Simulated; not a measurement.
# As2Ge2, r2SCANh: a self-consistent calculation at fixed positions

Program: an electronic-structure code (development build), plane waves with its own PAW datasets. The cell is strained, with displaced atoms. It was generated, and needn't be a real material.

## Input

Lengths are in Å, energies in eV and positions fractional. Keys for the starting density, mixing and convergence are left out.

```yaml
crystal:
  lattice:
    - [-1.766343, 1.861547, 2.809704]
    - [3.575414, -0.038543, 0.051771]
    - [1.689256, 5.433236, -2.762362]
  atoms:
    - { symbol: As, position: [0.105459, 0.379273, 0.306352] }
    - { symbol: As, position: [0.636216, 0.417528, 0.784799] }
    - { symbol: Ge, position: [0.012372, 0.995477, 0.007518] }
    - { symbol: Ge, position: [0.474826, 0.939148, 0.526947] }
kpoints:
  mp_grid: { grid: [4, 4, 2], shift: [0, 0, 0] }
magnetization:
  spin_polarized: false
scf:
  occupations: { method: fermi_dirac }
hamiltonian:
  pseudopotentials: { kind: paw }
  xc: r2scanh
basis:
  ecutwfc: 500
```

## Result

The hybrid ran on the mesh above. Its free energy and density were then corrected to a 5×6×3 mesh, by adding the change that an r2SCAN run showed between the two meshes.

- Free energy: -18332.7318 eV per cell, -4583.1830 eV per atom (its zero depends on the PAW datasets)
- Valence electrons: 58
- k-points at the start of the run: 20
- Spin: not polarised

Electrons near each atom are the smooth valence density's integral over a sphere (radii in Å: As 1.40, Ge 1.40). The spheres may overlap, only waves up to 11 Å⁻¹ are summed, and the values aren't ionic charges.

| Atom | Electrons |
|---|---|
| As 1 | 14.25 |
| As 2 | 14.34 |
| Ge 3 | 13.01 |
| Ge 4 | 13.12 |

Long-wave Fourier components of the smooth valence density, as the integral over the cell of the density times exp(-iG·r), in electrons:

| h k l | d, Å | Re | Im |
|---|---|---|---|
| 0 0 1 | 6.089 | -1.58 | 2.02 |
| 1 0 0 | 3.363 | 1.52 | -0.89 |
| 1 -1 0 | 3.095 | 0.67 | 1.21 |
| 0 1 1 | 3.088 | -0.80 | -2.63 |
| 1 0 1 | 3.082 | 1.80 | -11.6 |
| 0 1 0 | 3.060 | 2.54 | -8.15 |
| 0 0 2 | 3.044 | 1.93 | 6.77 |
| 1 -1 -1 | 2.981 | 1.25 | -9.96 |
| 1 0 -1 | 2.823 | 26.8 | 19.7 |
| 1 -1 1 | 2.580 | 34.7 | -6.74 |
| 0 1 2 | 2.525 | 35.1 | 0.98 |
| 0 1 -1 | 2.479 | 3.20 | -1.24 |
| 1 -1 -2 | 2.393 | 1.43 | 0.24 |
| 1 0 2 | 2.383 | 0.66 | 0.24 |

This state isn't known to be the ground state.
